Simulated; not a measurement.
# IBi2SnO4, a composed functional: a self-consistent calculation at fixed positions

Program: an electronic-structure code (development build), plane waves with its own PAW datasets. The cell is a known structure type with other elements put in, at an estimated volume. It was generated, and needn't be a real material.

## Input

Lengths are in Å, energies in eV and positions fractional. Keys for the starting density, mixing and convergence are left out.

```yaml
crystal:
  lattice:
    - [3.867581, 0.0, 0.0]
    - [0.0, 3.867581, 0.0]
    - [0.0, 0.0, 9.485621]
  atoms:
    - { symbol: I, position: [0.0, 0.0, 0.5] }
    - { symbol: Bi, position: [0.5, 0.5, 0.7416] }
    - { symbol: Bi, position: [0.5, 0.5, 0.2584] }
    - { symbol: Sn, position: [0.0, 0.0, 0.0] }
    - { symbol: O, position: [0.5, 0.0, 0.858] }
    - { symbol: O, position: [0.0, 0.5, 0.858] }
    - { symbol: O, position: [0.5, 0.0, 0.142] }
    - { symbol: O, position: [0.0, 0.5, 0.142] }
kpoints:
  mp_grid: { grid: [3, 3, 1], shift: [0, 0, 0] }
magnetization:
  spin_polarized: false
scf:
  occupations: { method: fermi_dirac }
hamiltonian:
  pseudopotentials: { kind: paw }
  xc: { preset: r2scan0, exx: 0.058 }
basis:
  ecutwfc: 500
```

## Result

The hybrid ran on the mesh above. Its free energy and density were then corrected to a 5×5×2 mesh, by adding the change that an r2SCAN run showed between the two meshes.

- Free energy: -40659.9095 eV per cell, -5082.4887 eV per atom (its zero depends on the PAW datasets)
- Valence electrons: 85
- k-points at the start of the run: 3
- Spin: not polarised

Electrons near each atom are the smooth valence density's integral over a sphere (radii in Å: I 1.40, Bi 1.40, Sn 1.40, O 0.95). The spheres may overlap, only waves up to 11 Å⁻¹ are summed, and the values aren't ionic charges.

| Atom | Electrons |
|---|---|
| I 1 | 15.16 |
| Bi 2 | 12.73 |
| Bi 3 | 12.73 |
| Sn 4 | 12.04 |
| O 5 | 5.71 |
| O 6 | 5.71 |
| O 7 | 5.71 |
| O 8 | 5.71 |

Long-wave Fourier components of the smooth valence density, as its integral over the cell times exp(-iG·r), in electrons:

| h k l | d, Å | Re | Im |
|---|---|---|---|
| 0 0 1 | 9.486 | 10.2 | 0.00 |
| 0 0 2 | 4.743 | -2.26 | 0.00 |
| 0 1 0 | 3.868 | 2.45 | 0.00 |
| 1 0 0 | 3.868 | 2.45 | 0.00 |
| 0 1 1 | 3.581 | -1.29 | 0.00 |
| 0 1 -1 | 3.581 | -1.29 | 0.00 |
| 1 0 1 | 3.581 | -1.29 | 0.00 |
| 1 0 -1 | 3.581 | -1.29 | 0.00 |
| 0 0 3 | 3.162 | -16.2 | 0.00 |
| 0 1 2 | 2.997 | 33.8 | 0.00 |
| 0 1 -2 | 2.997 | 33.8 | 0.00 |
| 1 0 2 | 2.997 | 33.8 | 0.00 |
| 1 0 -2 | 2.997 | 33.8 | 0.00 |
| 1 1 0 | 2.735 | 13.9 | 0.00 |

This state isn't known to be the ground state.
